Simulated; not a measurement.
# Rh10Zn4, PBE: a self-consistent calculation at fixed positions

Program: an electronic-structure code (development build), plane waves with its own PAW datasets. The cell is a known structure type with other elements put in, then strained and with its atoms displaced. It was generated, and needn't be a real material.

## Input

Lengths are in Å, energies in eV and positions fractional. Keys for the starting density, mixing and convergence are left out.

```yaml
crystal:
  lattice:
    - [8.337005, -0.124407, 0.158852]
    - [-0.124407, 8.008755, -0.099997]
    - [0.048583, -0.030583, 2.495492]
  atoms:
    - { symbol: Rh, position: [0.507511, 0.009275, 0.010682] }
    - { symbol: Rh, position: [0.002183, 0.515474, 0.996345] }
    - { symbol: Rh, position: [0.209704, 0.064406, 0.981946] }
    - { symbol: Rh, position: [0.943713, 0.213323, 0.006148] }
    - { symbol: Rh, position: [0.789532, 0.93323, 0.940359] }
    - { symbol: Rh, position: [0.069219, 0.809546, 0.027059] }
    - { symbol: Rh, position: [0.717725, 0.425887, 0.026426] }
    - { symbol: Rh, position: [0.423733, 0.275946, 0.98891] }
    - { symbol: Rh, position: [0.301716, 0.565733, 0.970346] }
    - { symbol: Rh, position: [0.562902, 0.708049, 0.959832] }
    - { symbol: Zn, position: [0.700343, 0.180743, 0.49861] }
    - { symbol: Zn, position: [0.828434, 0.689773, 0.513467] }
    - { symbol: Zn, position: [0.321327, 0.833878, 0.514307] }
    - { symbol: Zn, position: [0.186941, 0.338745, 0.5079] }
kpoints:
  mp_grid: { grid: [2, 3, 7], shift: [0.5, 0.0, 0.0] }
magnetization:
  spin_polarized: false
scf:
  occupations: { method: fermi_dirac }
  lower_state_search: "off"
hamiltonian:
  pseudopotentials: { kind: paw }
  xc: pbe
basis:
  ecutwfc: 420
```

## Result

- Free energy: -77294.8342 eV per cell, -5521.0596 eV per atom (its zero depends on the PAW datasets)
- Energy extrapolated to zero smearing: -77294.5928 eV per cell
- Valence electrons: 218
- k-points at the start of the run: 21
- Spin: not polarised

Electrons near each atom are the smooth valence density's integral over a sphere (radii in Å: Rh 1.40, Zn 1.40). The spheres may overlap, only waves up to 11 Å⁻¹ are summed, and the values aren't ionic charges.

| Atom | Electrons |
|---|---|
| Rh 1 | 17.17 |
| Rh 2 | 17.05 |
| Rh 3 | 17.00 |
| Rh 4 | 16.85 |
| Rh 5 | 16.95 |
| Rh 6 | 16.93 |
| Rh 7 | 16.81 |
| Rh 8 | 16.93 |
| Rh 9 | 16.88 |
| Rh 10 | 16.77 |
| Zn 11 | 12.69 |
| Zn 12 | 12.62 |
| Zn 13 | 12.55 |
| Zn 14 | 12.60 |

Long-wave Fourier components of the smooth valence density, as its integral over the cell times exp(-iG·r), in electrons:

| h k l | d, Å | Re | Im |
|---|---|---|---|
| 1 0 0 | 8.329 | 1.53 | -1.23 |
| 0 1 0 | 8.004 | 3.40 | -0.51 |
| 1 -1 0 | 5.859 | -9.52 | -0.24 |
| 1 1 0 | 5.688 | -10.0 | 1.10 |
| 2 0 0 | 4.165 | -10.4 | 4.11 |
| 0 2 0 | 4.002 | -7.10 | 0.89 |
| 2 -1 0 | 3.740 | -0.94 | -6.20 |
| 2 1 0 | 3.650 | 1.19 | 1.32 |
| 1 -2 0 | 3.650 | -0.68 | -6.57 |
| 1 2 0 | 3.566 | 1.85 | 0.44 |
| 2 -2 0 | 2.930 | -17.7 | 3.22 |
| 2 2 0 | 2.844 | -11.0 | -11.0 |
| 3 0 0 | 2.776 | 1.68 | -3.95 |
| 0 3 0 | 2.668 | -2.16 | 3.84 |

This state isn't known to be the ground state.
